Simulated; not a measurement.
# Zn4Ho2In2O6B2, PBE: a self-consistent calculation at fixed positions

Program: an electronic-structure code (development build), plane waves with its own PAW datasets. The cell is a stack of two films. It was generated, and needn't be a real material.

## Input

Lengths are in Å, energies in eV and positions fractional. Keys for the starting density, mixing and convergence are left out.

```yaml
crystal:
  lattice:
    - [5.730082, 0.045063, 0.159882]
    - [1.83145, -4.204574, 0.031905]
    - [0.275803, 0.047043, 10.260146]
  atoms:
    - { symbol: Zn, position: [0.607539, 0.666337, 0.340376] }
    - { symbol: Zn, position: [0.066075, 0.92065, 0.059655] }
    - { symbol: Zn, position: [0.896025, 0.511918, 0.142708] }
    - { symbol: Zn, position: [0.42768, 0.258969, 0.438068] }
    - { symbol: Ho, position: [0.500497, 0.21197, 0.155982] }
    - { symbol: Ho, position: [0.011056, 0.976834, 0.352988] }
    - { symbol: In, position: [0.541737, 0.740753, 0.798698] }
    - { symbol: In, position: [0.136345, 0.450306, 0.595867] }
    - { symbol: O, position: [0.319616, 0.471332, 0.808485] }
    - { symbol: O, position: [0.229806, 0.09207, 0.926612] }
    - { symbol: O, position: [0.392637, 0.002212, 0.613271] }
    - { symbol: O, position: [0.790625, 0.985066, 0.843623] }
    - { symbol: O, position: [0.839349, 0.390309, 0.726271] }
    - { symbol: O, position: [0.905979, 0.930688, 0.586775] }
    - { symbol: B, position: [0.244628, 0.386279, 0.91755] }
    - { symbol: B, position: [0.88839, 0.054101, 0.703436] }
kpoints:
  mp_grid: { grid: [4, 4, 2], shift: [0.5, 0.0, 0.5] }
magnetization:
  spin_polarized: false
scf:
  occupations: { method: fermi_dirac }
  lower_state_search: "off"
hamiltonian:
  pseudopotentials: { kind: paw }
  xc: pbe
basis:
  ecutwfc: 420
```

## Result

- Free energy: -50821.9264 eV per cell, -3176.3704 eV per atom (its zero depends on the PAW datasets)
- Energy extrapolated to zero smearing: -50821.2143 eV per cell
- Valence electrons: 158
- k-points at the start of the run: 16
- Spin: not polarised

Electrons near each atom are the smooth valence density's integral over a sphere (radii in Å: Zn 1.40, Ho 1.40, In 1.40, O 0.95, B 1.15). The spheres may overlap, only waves up to 11 Å⁻¹ are summed, and the values aren't ionic charges.

| Atom | Electrons |
|---|---|
| Zn 1 | 11.29 |
| Zn 2 | 11.40 |
| Zn 3 | 11.29 |
| Zn 4 | 11.58 |
| Ho 5 | 18.93 |
| Ho 6 | 18.92 |
| In 7 | 11.66 |
| In 8 | 11.85 |
| O 9 | 5.93 |
| O 10 | 5.84 |
| O 11 | 5.61 |
| O 12 | 5.64 |
| O 13 | 5.86 |
| O 14 | 5.92 |
| B 15 | 4.67 |
| B 16 | 4.59 |

Long-wave Fourier components of the smooth valence density, as its integral over the cell times exp(-iG·r), in electrons:

| h k l | d, Å | Re | Im |
|---|---|---|---|
| 0 0 1 | 10.248 | -4.39 | -11.7 |
| 1 0 0 | 5.266 | 1.69 | -3.86 |
| 0 0 2 | 5.124 | -13.5 | -1.66 |
| 1 0 1 | 4.790 | 4.03 | 0.85 |
| 1 0 -1 | 4.584 | -8.59 | 3.35 |
| 0 1 0 | 4.219 | 14.4 | -9.18 |
| 1 1 0 | 4.190 | -1.81 | 11.2 |
| 1 1 1 | 3.926 | 8.58 | -12.5 |
| 0 1 -1 | 3.913 | 7.99 | 7.65 |
| 0 1 1 | 3.889 | -6.88 | -8.56 |
| 1 1 -1 | 3.833 | -7.22 | 5.69 |
| 1 0 2 | 3.775 | 11.0 | -28.0 |
| 1 0 -2 | 3.577 | 12.3 | -12.0 |
| 0 0 3 | 3.416 | -6.41 | -18.0 |

This state isn't known to be the ground state.
